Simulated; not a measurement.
# I6AsRb2, r2SCAN: a self-consistent calculation at fixed positions

Program: an electronic-structure code (development build), plane waves with its own PAW datasets. The cell is a known structure type with other elements put in, at an estimated volume. It was generated, and needn't be a real material.

## Input

Lengths are in Å, energies in eV and positions fractional. Keys for the starting density, mixing and convergence are left out.

```yaml
crystal:
  lattice:
    - [0.0, 5.661061, 5.661061]
    - [5.661061, 0.0, 5.661061]
    - [5.661061, 5.661061, 0.0]
  atoms:
    - { symbol: I, position: [0.762, 0.238, 0.238] }
    - { symbol: I, position: [0.238, 0.762, 0.238] }
    - { symbol: I, position: [0.238, 0.762, 0.762] }
    - { symbol: I, position: [0.762, 0.238, 0.762] }
    - { symbol: I, position: [0.238, 0.238, 0.762] }
    - { symbol: I, position: [0.762, 0.762, 0.238] }
    - { symbol: As, position: [0.0, 0.0, 0.0] }
    - { symbol: Rb, position: [0.25, 0.25, 0.25] }
    - { symbol: Rb, position: [0.75, 0.75, 0.75] }
kpoints:
  mp_grid: { grid: [3, 3, 3], shift: [0.0, 0.0, 0.0] }
magnetization:
  spin_polarized: false
scf:
  occupations: { method: fermi_dirac, width: 0.0661 }
  lower_state_search: "off"
hamiltonian:
  pseudopotentials: { kind: paw }
  xc: r2scan
basis:
  ecutwfc: 500
```

## Result

- Free energy: -56595.7935 eV per cell, -6288.4215 eV per atom (its zero depends on the PAW datasets)
- Energy extrapolated to zero smearing: -56595.7583 eV per cell
- Valence electrons: 135
- k-points at the start of the run: 4
- Spin: not polarised

Electrons near each atom are the smooth valence density's integral over a sphere (radii in Å: I 1.40, As 1.40, Rb 1.40). The spheres may overlap, only waves up to 11 Å⁻¹ are summed, and the values aren't ionic charges.

| Atom | Electrons |
|---|---|
| I 1 | 15.12 |
| I 2 | 15.12 |
| I 3 | 15.12 |
| I 4 | 15.12 |
| I 5 | 15.12 |
| I 6 | 15.12 |
| As 7 | 13.98 |
| Rb 8 | 7.46 |
| Rb 9 | 7.46 |

Long-wave Fourier components of the smooth valence density, as its integral over the cell times exp(-iG·r), in electrons:

| h k l | d, Å | Re | Im |
|---|---|---|---|
| 0 0 1 | 6.537 | 20.2 | 0.00 |
| 0 1 0 | 6.537 | 20.2 | 0.00 |
| 1 0 0 | 6.537 | 20.2 | 0.00 |
| 1 1 1 | 6.537 | 20.2 | 0.00 |
| 0 1 1 | 5.661 | 28.4 | 0.00 |
| 1 0 1 | 5.661 | 28.4 | 0.00 |
| 1 1 0 | 5.661 | 28.4 | 0.00 |
| 0 1 -1 | 4.003 | -1.82 | 0.00 |
| 1 0 -1 | 4.003 | -1.82 | 0.00 |
| 1 1 2 | 4.003 | -1.82 | 0.00 |
| 1 2 1 | 4.003 | -1.82 | 0.00 |
| 1 -1 0 | 4.003 | -1.82 | 0.00 |
| 2 1 1 | 4.003 | -1.82 | 0.00 |
| 0 1 2 | 3.414 | 9.06 | 0.00 |

This state isn't known to be the ground state.
